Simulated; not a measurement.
# O2Se2, LDA: a self-consistent calculation at fixed positions

Program: an electronic-structure code (development build), plane waves with its own PAW datasets. The system is an isolated atom, molecule or cluster in a periodic box.

## Input

Lengths are in Å, energies in eV and positions fractional. Keys for the starting density, mixing and convergence are left out.

```yaml
crystal:
  lattice:
    - [11.107018, 0.0, 0.0]
    - [0.0, 9.890299, 0.0]
    - [0.0, 0.0, 9.376934]
  atoms:
    - { symbol: O, position: [0.496205487, 0.463270079, 0.545067268], spin: 0.5 }
    - { symbol: Se, position: [0.350510371, 0.3648631, 0.506582877], spin: 0.5 }
    - { symbol: Se, position: [0.645567028, 0.562623027, 0.590743002], spin: 0.5 }
    - { symbol: O, position: [0.649489629, 0.6351369, 0.409256998], spin: 0.5 }
kpoints:
  mp_grid: { grid: [1, 1, 1], shift: [0.0, 0.0, 0.0] }
magnetization:
  spin_polarized: true
scf:
  occupations: { method: fermi_dirac }
hamiltonian:
  pseudopotentials: { kind: paw }
  xc: lda
basis:
  ecutwfc: 420
```

## Result

- Free energy: -11868.4650 eV per cell, -2967.1163 eV per atom (its zero depends on the PAW datasets)
- Energy extrapolated to zero smearing: -11868.3726 eV per cell
- Valence electrons: 44
- k-points at the start of the run: 1
- Spin: collinear
- Total spin moment of the cell: about 0.6 μB

Electrons near each atom are the smooth valence density's integral over a sphere (radii in Å: O 0.95, Se 1.40). The spheres may overlap, only waves up to 11 Å⁻¹ are summed, and the values aren't ionic charges. The spin moments are the program's own, from other spheres that don't overlap.

| Atom | Electrons | Spin moment, μB |
|---|---|---|
| O 1 | 5.48 | 0.19 |
| Se 2 | 14.73 | 0.19 |
| Se 3 | 14.97 | -0.02 |
| O 4 | 5.37 | -0.14 |

Long-wave Fourier components of the smooth valence density, as its integral over the cell times exp(-iG·r), in electrons:

| h k l | d, Å | Re | Im |
|---|---|---|---|
| 1 0 0 | 11.107 | -28.0 | 4.33 |
| 0 1 0 | 9.890 | -33.7 | -2.50 |
| 0 0 1 | 9.377 | -38.5 | 7.06 |
| 1 1 0 | 7.386 | 5.00 | -3.84 |
| 1 -1 0 | 7.386 | 38.7 | -7.60 |
| 1 0 1 | 7.165 | 21.5 | -6.56 |
| 1 0 -1 | 7.165 | 27.6 | 3.16 |
| 0 1 1 | 6.805 | 29.6 | -3.15 |
| 0 1 -1 | 6.805 | 29.1 | 10.8 |
| 1 1 1 | 5.802 | -0.95 | 4.80 |
| 1 1 -1 | 5.802 | -7.50 | -3.14 |
| 1 -1 1 | 5.802 | -30.4 | 11.7 |
| 1 -1 -1 | 5.802 | -37.8 | 0.53 |
| 2 0 0 | 5.553 | -3.83 | -5.01 |

This state isn't known to be the ground state.
